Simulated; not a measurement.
# TeO2La2, a composed functional: a self-consistent calculation at fixed positions

Program: an electronic-structure code (development build), plane waves with its own PAW datasets. The cell is strained, with displaced atoms. It was generated, and needn't be a real material.

## Input

Lengths are in Å, energies in eV and positions fractional. Keys for the starting density, mixing and convergence are left out.

```yaml
crystal:
  lattice:
    - [-0.057957, 4.110168, -0.030397]
    - [4.14423, -0.057957, -0.052931]
    - [2.127197, 2.074379, -6.765906]
  atoms:
    - { symbol: Te, position: [0.004373, 0.997225, 0.994459] }
    - { symbol: O, position: [0.247671, 0.766718, 0.497245] }
    - { symbol: O, position: [0.762352, 0.253464, 0.497068] }
    - { symbol: La, position: [0.342212, 0.332058, 0.315818] }
    - { symbol: La, position: [0.678867, 0.655936, 0.678154] }
kpoints:
  mp_grid: { grid: [5, 5, 3], shift: [0.5, 0.0, 0.5] }
magnetization:
  spin_polarized: false
scf:
  occupations: { method: methfessel_paxton, width: 0.0459 }
  lower_state_search: "off"
hamiltonian:
  pseudopotentials: { kind: paw }
  xc:
    exchange: { pbe: { weight: 1.0, kappa: 0.642, mu: 0.1541 } }
    correlation: pbe
basis:
  ecutwfc: 420
```

## Result

- Free energy: -20412.6684 eV per cell, -4082.5337 eV per atom (its zero depends on the PAW datasets)
- Energy extrapolated to zero smearing: -20412.6684 eV per cell
- Valence electrons: 50
- k-points at the start of the run: 38
- Spin: not polarised

Electrons near each atom are the smooth valence density's integral over a sphere (radii in Å: Te 1.40, O 0.95, La 1.40). The spheres may overlap, only waves up to 11 Å⁻¹ are summed, and the values aren't ionic charges.

| Atom | Electrons |
|---|---|
| Te 1 | 14.15 |
| O 2 | 5.68 |
| O 3 | 5.67 |
| La 4 | 8.25 |
| La 5 | 8.25 |

Long-wave Fourier components of the smooth valence density, as the integral over the cell of the density times exp(-iG·r), in electrons:

| h k l | d, Å | Re | Im |
|---|---|---|---|
| 0 0 1 | 6.722 | -4.53 | 0.16 |
| 0 1 1 | 3.987 | 4.71 | 0.27 |
| 1 0 1 | 3.946 | 4.29 | 0.41 |
| 0 1 0 | 3.930 | 5.90 | -0.06 |
| 1 0 0 | 3.913 | 6.35 | 0.05 |
| 0 0 2 | 3.361 | 13.8 | 0.83 |
| 0 1 2 | 3.081 | 18.4 | 1.45 |
| 1 0 2 | 3.051 | 18.1 | 0.18 |
| 1 0 -1 | 3.006 | 17.0 | -1.25 |
| 0 1 -1 | 3.004 | 17.1 | 0.01 |
| 1 -1 0 | 2.959 | 8.08 | -1.52 |
| 1 1 1 | 2.877 | 7.66 | 0.83 |
| 1 -1 -1 | 2.716 | 13.9 | -0.17 |
| 1 -1 1 | 2.701 | 14.3 | 0.56 |

This state isn't known to be the ground state.
